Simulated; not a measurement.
# Y4Ge8Rh7, a composed functional: a self-consistent calculation at fixed positions

Program: an electronic-structure code (development build), plane waves with its own PAW datasets. The cell is a crystal's, with a point defect. It was generated, and needn't be a real material.

## Input

Lengths are in Å, energies in eV and positions fractional. Keys for the starting density, mixing and convergence are left out.

```yaml
crystal:
  lattice:
    - [2.062555, 6.42664, 5.268244]
    - [8.279269, -0.0327, 0.027757]
    - [2.04438, 2.068805, -5.172412]
  atoms:
    - { symbol: "Y", position: [0.997453, 0.997337, 0.99298] }
    - { symbol: "Y", position: [0.98182, 0.520566, 0.989525] }
    - { symbol: "Y", position: [0.502205, 0.25827, 0.490382] }
    - { symbol: "Y", position: [0.489667, 0.734724, 0.510649] }
    - { symbol: Ge, position: [0.191044, 0.089888, 0.43335] }
    - { symbol: Ge, position: [0.184867, 0.599681, 0.428306] }
    - { symbol: Ge, position: [0.694365, 0.352616, 0.939902] }
    - { symbol: Ge, position: [0.68213, 0.83797, 0.938854] }
    - { symbol: Ge, position: [0.315116, 0.157846, 0.071112] }
    - { symbol: Ge, position: [0.303326, 0.654016, 0.072692] }
    - { symbol: Ge, position: [0.821273, 0.401386, 0.587601] }
    - { symbol: Ge, position: [0.813159, 0.9057, 0.571733] }
    - { symbol: Rh, position: [0.369849, 0.442741, 0.864984] }
    - { symbol: Rh, position: [0.362979, 0.92629, 0.87431] }
    - { symbol: Rh, position: [0.860238, 0.198782, 0.370188] }
    - { symbol: Rh, position: [0.864391, 0.694383, 0.369238] }
    - { symbol: Rh, position: [0.133703, 0.308985, 0.628957] }
    - { symbol: Rh, position: [0.11884, 0.810512, 0.630344] }
    - { symbol: Rh, position: [0.625677, 0.068428, 0.117336] }
kpoints:
  mp_grid: { grid: [3, 3, 4], shift: [0.0, 0.0, 0.5] }
magnetization:
  spin_polarized: false
scf:
  occupations: { method: gaussian, width: 0.0229 }
  lower_state_search: "off"
hamiltonian:
  pseudopotentials: { kind: paw }
  xc: { exchange: r2scan, correlation: pbesol }
basis:
  ecutwfc: 500
```

## Result

- Free energy: -94910.1714 eV per cell, -4995.2722 eV per atom (its zero depends on the PAW datasets)
- Energy extrapolated to zero smearing: -94910.1704 eV per cell
- Valence electrons: 275
- k-points at the start of the run: 18
- Spin: not polarised

Electrons near each atom are the smooth valence density's integral over a sphere (radii in Å: Y 1.40, Ge 1.40, Rh 1.40). The spheres may overlap, only waves up to 11 Å⁻¹ are summed, and the values aren't ionic charges.

| Atom | Electrons |
|---|---|
| Y 1 | 8.74 |
| Y 2 | 8.74 |
| Y 3 | 8.70 |
| Y 4 | 8.72 |
| Ge 5 | 13.30 |
| Ge 6 | 13.38 |
| Ge 7 | 13.25 |
| Ge 8 | 13.20 |
| Ge 9 | 13.30 |
| Ge 10 | 13.33 |
| Ge 11 | 13.24 |
| Ge 12 | 13.37 |
| Rh 13 | 16.42 |
| Rh 14 | 16.40 |
| Rh 15 | 16.42 |
| Rh 16 | 16.42 |
| Rh 17 | 16.41 |
| Rh 18 | 16.47 |
| Rh 19 | 16.39 |

Long-wave Fourier components of the smooth valence density, as its integral over the cell times exp(-iG·r), in electrons:

| h k l | d, Å | Re | Im |
|---|---|---|---|
| 1 0 0 | 7.931 | 11.6 | -10.5 |
| 0 1 0 | 7.348 | 11.3 | -3.00 |
| 1 1 0 | 6.583 | -2.31 | 14.4 |
| 0 1 1 | 5.498 | 4.10 | -12.5 |
| 0 0 1 | 5.324 | -8.03 | 12.2 |
| 1 0 -1 | 5.199 | -64.1 | -1.01 |
| 1 -1 0 | 4.674 | -13.4 | 2.20 |
| 1 -1 -1 | 4.655 | -12.7 | -7.89 |
| 1 1 1 | 4.393 | 7.02 | 11.0 |
| 2 1 0 | 4.102 | -4.70 | -11.6 |
| 2 0 0 | 3.965 | -43.2 | 15.5 |
| 1 1 -1 | 3.925 | -14.4 | 2.74 |
| 1 0 1 | 3.912 | -33.1 | -8.17 |
| 1 2 0 | 3.855 | -35.0 | -11.9 |

This state isn't known to be the ground state.
